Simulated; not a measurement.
# Mn8Ti4, r2SCAN: a self-consistent calculation at fixed positions

Program: an electronic-structure code (development build), plane waves with its own PAW datasets. The cell is strained, with displaced atoms. It was generated, and needn't be a real material.

## Input

Lengths are in Å, energies in eV and positions fractional. Keys for the starting density, mixing and convergence are left out.

```yaml
crystal:
  lattice:
    - [2.320662, 4.208183, -0.084821]
    - [-2.445571, 4.280299, -0.126119]
    - [0.067816, -0.199987, 8.105781]
  atoms:
    - { symbol: Mn, position: [0.821284, 0.824849, 0.246535] }
    - { symbol: Mn, position: [0.162457, 0.642633, 0.754043] }
    - { symbol: Mn, position: [0.339782, 0.835968, 0.246094] }
    - { symbol: Mn, position: [0.179041, 0.158354, 0.747298] }
    - { symbol: Mn, position: [0.835325, 0.343312, 0.246733] }
    - { symbol: Mn, position: [0.644001, 0.165957, 0.747035] }
    - { symbol: Mn, position: [0.997404, 0.996256, 0.995935] }
    - { symbol: Mn, position: [0.97659, 0.0134, 0.488662] }
    - { symbol: Ti, position: [0.328981, 0.337241, 0.427638] }
    - { symbol: Ti, position: [0.659976, 0.67084, 0.927586] }
    - { symbol: Ti, position: [0.337806, 0.350856, 0.068904] }
    - { symbol: Ti, position: [0.647596, 0.677591, 0.569152] }
kpoints:
  mp_grid: { grid: [5, 4, 3], shift: [0.0, 0.5, 0.0] }
magnetization:
  spin_polarized: false
scf:
  occupations: { method: fermi_dirac, width: 0.0705 }
  lower_state_search: "off"
hamiltonian:
  pseudopotentials: { kind: paw }
  xc: r2scan
basis:
  ecutwfc: 500
```

## Result

- Free energy: -41248.2065 eV per cell, -3437.3505 eV per atom (its zero depends on the PAW datasets)
- Energy extrapolated to zero smearing: -41248.0743 eV per cell
- Valence electrons: 168
- k-points at the start of the run: 30
- Spin: not polarised

Electrons near each atom are the smooth valence density's integral over a sphere (radii in Å: Mn 1.40, Ti 1.40). The spheres may overlap, only waves up to 11 Å⁻¹ are summed, and the values aren't ionic charges.

| Atom | Electrons |
|---|---|
| Mn 1 | 15.03 |
| Mn 2 | 14.99 |
| Mn 3 | 15.04 |
| Mn 4 | 15.00 |
| Mn 5 | 15.02 |
| Mn 6 | 15.06 |
| Mn 7 | 14.89 |
| Mn 8 | 14.86 |
| Ti 9 | 10.85 |
| Ti 10 | 10.85 |
| Ti 11 | 10.86 |
| Ti 12 | 10.84 |

Long-wave Fourier components of the smooth valence density, as its integral over the cell times exp(-iG·r), in electrons:

| h k l | d, Å | Re | Im |
|---|---|---|---|
| 0 0 1 | 8.098 | 0.84 | -0.63 |
| 1 1 0 | 4.239 | 13.8 | 1.74 |
| 0 1 0 | 4.206 | 16.5 | 0.26 |
| 1 0 0 | 4.102 | 14.2 | 0.57 |
| 0 0 2 | 4.049 | -26.2 | 0.94 |
| 1 1 -1 | 3.834 | 11.7 | 2.33 |
| 0 1 -1 | 3.793 | -10.0 | 1.94 |
| 1 1 1 | 3.682 | -9.62 | -1.38 |
| 0 1 1 | 3.675 | 7.83 | 2.49 |
| 1 0 -1 | 3.675 | -9.32 | 0.73 |
| 1 0 1 | 3.645 | 10.4 | -3.02 |
| 1 1 -2 | 3.002 | 8.49 | 0.00 |
| 0 1 -2 | 2.975 | 2.81 | -1.09 |
| 1 0 -2 | 2.896 | 2.65 | -0.82 |

This state isn't known to be the ground state.
